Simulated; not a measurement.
# Rh2Ir2Pr, r2SCAN: a self-consistent calculation at fixed positions

Program: an electronic-structure code (development build), plane waves with its own PAW datasets. The cell is a known structure type with other elements put in, at an estimated volume. It was generated, and needn't be a real material.

## Input

Lengths are in Å, energies in eV and positions fractional. Keys for the starting density, mixing and convergence are left out.

```yaml
crystal:
  lattice:
    - [0.0, 4.089215, 0.0]
    - [4.089215, 0.0, 0.0]
    - [2.044607, 2.044607, -4.786416]
  atoms:
    - { symbol: Rh, position: [0.75, 0.25, 0.5] }
    - { symbol: Rh, position: [0.25, 0.75, 0.5] }
    - { symbol: Ir, position: [0.375, 0.375, 0.25] }
    - { symbol: Ir, position: [0.625, 0.625, 0.75] }
    - { symbol: Pr, position: [0.0, 0.0, 0.0] }
kpoints:
  mp_grid: { grid: [5, 5, 4], shift: [0.5, 0.5, 0.5] }
magnetization:
  spin_polarized: false
scf:
  occupations: { method: fermi_dirac, width: 0.0955 }
  lower_state_search: standard
hamiltonian:
  pseudopotentials: { kind: paw }
  xc: r2scan
basis:
  ecutwfc: 500
```

## Result

- Free energy: -43674.8897 eV per cell, -8734.9779 eV per atom (its zero depends on the PAW datasets)
- Energy extrapolated to zero smearing: -43674.7306 eV per cell
- Valence electrons: 81
- k-points at the start of the run: 30
- Spin: not polarised

Electrons near each atom are the smooth valence density's integral over a sphere (radii in Å: Rh 1.40, Ir 1.40, Pr 1.40). The spheres may overlap, only waves up to 11 Å⁻¹ are summed, and the values aren't ionic charges.

| Atom | Electrons |
|---|---|
| Rh 1 | 17.03 |
| Rh 2 | 17.03 |
| Ir 3 | 16.70 |
| Ir 4 | 16.70 |
| Pr 5 | 10.49 |

Long-wave Fourier components of the smooth valence density, as its integral over the cell times exp(-iG·r), in electrons:

| h k l | d, Å | Re | Im |
|---|---|---|---|
| 0 0 1 | 4.786 | -19.0 | 0.00 |
| 0 1 0 | 3.760 | -9.61 | 0.00 |
| 1 0 0 | 3.760 | -9.61 | 0.00 |
| 0 1 1 | 3.760 | -9.61 | 0.00 |
| 1 0 1 | 3.760 | -9.61 | 0.00 |
| 1 1 1 | 2.892 | 3.65 | 0.00 |
| 1 -1 0 | 2.892 | 3.64 | 0.00 |
| 0 1 2 | 2.516 | 15.6 | 0.00 |
| 0 1 -1 | 2.516 | 15.6 | 0.00 |
| 1 0 2 | 2.516 | 15.6 | 0.00 |
| 1 0 -1 | 2.516 | 15.6 | 0.00 |
| 1 1 0 | 2.475 | 21.7 | 0.00 |
| 1 1 2 | 2.475 | 21.7 | 0.00 |
| 1 -1 1 | 2.475 | 21.7 | 0.00 |

This state isn't known to be the ground state.
